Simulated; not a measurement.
# In3Ir3Ag3, r2SCAN: a self-consistent calculation at fixed positions

Program: an electronic-structure code (development build), plane waves with its own PAW datasets. The cell is a known structure type with other elements put in, at an estimated volume. It was generated, and needn't be a real material.

## Input

Lengths are in Å, energies in eV and positions fractional. Keys for the starting density, mixing and convergence are left out.

```yaml
crystal:
  lattice:
    - [3.634423, 6.295002, 0.0]
    - [-3.634423, 6.295002, 0.0]
    - [0.0, 0.0, 3.792187]
  atoms:
    - { symbol: In, position: [0.2487, 0.7513, 0.5] }
    - { symbol: In, position: [0.7513, 0.0, 0.5] }
    - { symbol: In, position: [0.0, 0.2487, 0.5] }
    - { symbol: Ir, position: [0.5868, 0.4132, 0.0] }
    - { symbol: Ir, position: [0.4132, 0.0, 0.0] }
    - { symbol: Ir, position: [0.0, 0.5868, 0.0] }
    - { symbol: Ag, position: [0.3333, 0.3334, 0.5] }
    - { symbol: Ag, position: [0.6667, 0.6666, 0.5] }
    - { symbol: Ag, position: [0.0, 0.0, 0.0] }
kpoints:
  mp_grid: { grid: [3, 3, 5], shift: [0.0, 0.0, 0.0] }
magnetization:
  spin_polarized: false
scf:
  occupations: { method: fermi_dirac }
  lower_state_search: "off"
hamiltonian:
  pseudopotentials: { kind: paw }
  xc: r2scan
basis:
  ecutwfc: 500
```

## Result

- Free energy: -75487.6436 eV per cell, -8387.5160 eV per atom (its zero depends on the PAW datasets)
- Energy extrapolated to zero smearing: -75487.5242 eV per cell
- Valence electrons: 147
- k-points at the start of the run: 12
- Spin: not polarised

Electrons near each atom are the smooth valence density's integral over a sphere (radii in Å: In 1.40, Ir 1.40, Ag 1.40). The spheres may overlap, only waves up to 11 Å⁻¹ are summed, and the values aren't ionic charges.

| Atom | Electrons |
|---|---|
| In 1 | 11.49 |
| In 2 | 11.49 |
| In 3 | 11.49 |
| Ir 4 | 15.62 |
| Ir 5 | 15.62 |
| Ir 6 | 15.62 |
| Ag 7 | 18.17 |
| Ag 8 | 18.17 |
| Ag 9 | 18.46 |

Long-wave Fourier components of the smooth valence density, as its integral over the cell times exp(-iG·r), in electrons:

| h k l | d, Å | Re | Im |
|---|---|---|---|
| 0 1 0 | 6.295 | 0.68 | 0.00 |
| 1 1 0 | 6.295 | 0.69 | 0.00 |
| 1 0 0 | 6.295 | 0.69 | 0.00 |
| 0 0 1 | 3.792 | -5.20 | 0.00 |
| 1 2 0 | 3.634 | 19.4 | -5.30 |
| 1 -1 0 | 3.634 | 19.4 | -5.30 |
| 2 1 0 | 3.634 | 19.4 | 5.30 |
| 0 1 1 | 3.248 | 10.9 | 0.00 |
| 0 1 -1 | 3.248 | 10.9 | 0.00 |
| 1 0 1 | 3.248 | 10.9 | 0.00 |
| 1 0 -1 | 3.248 | 10.9 | 0.00 |
| 1 1 1 | 3.248 | 10.9 | 0.00 |
| 1 1 -1 | 3.248 | 10.9 | 0.00 |
| 0 2 0 | 3.147 | 12.2 | 0.00 |

This state isn't known to be the ground state.
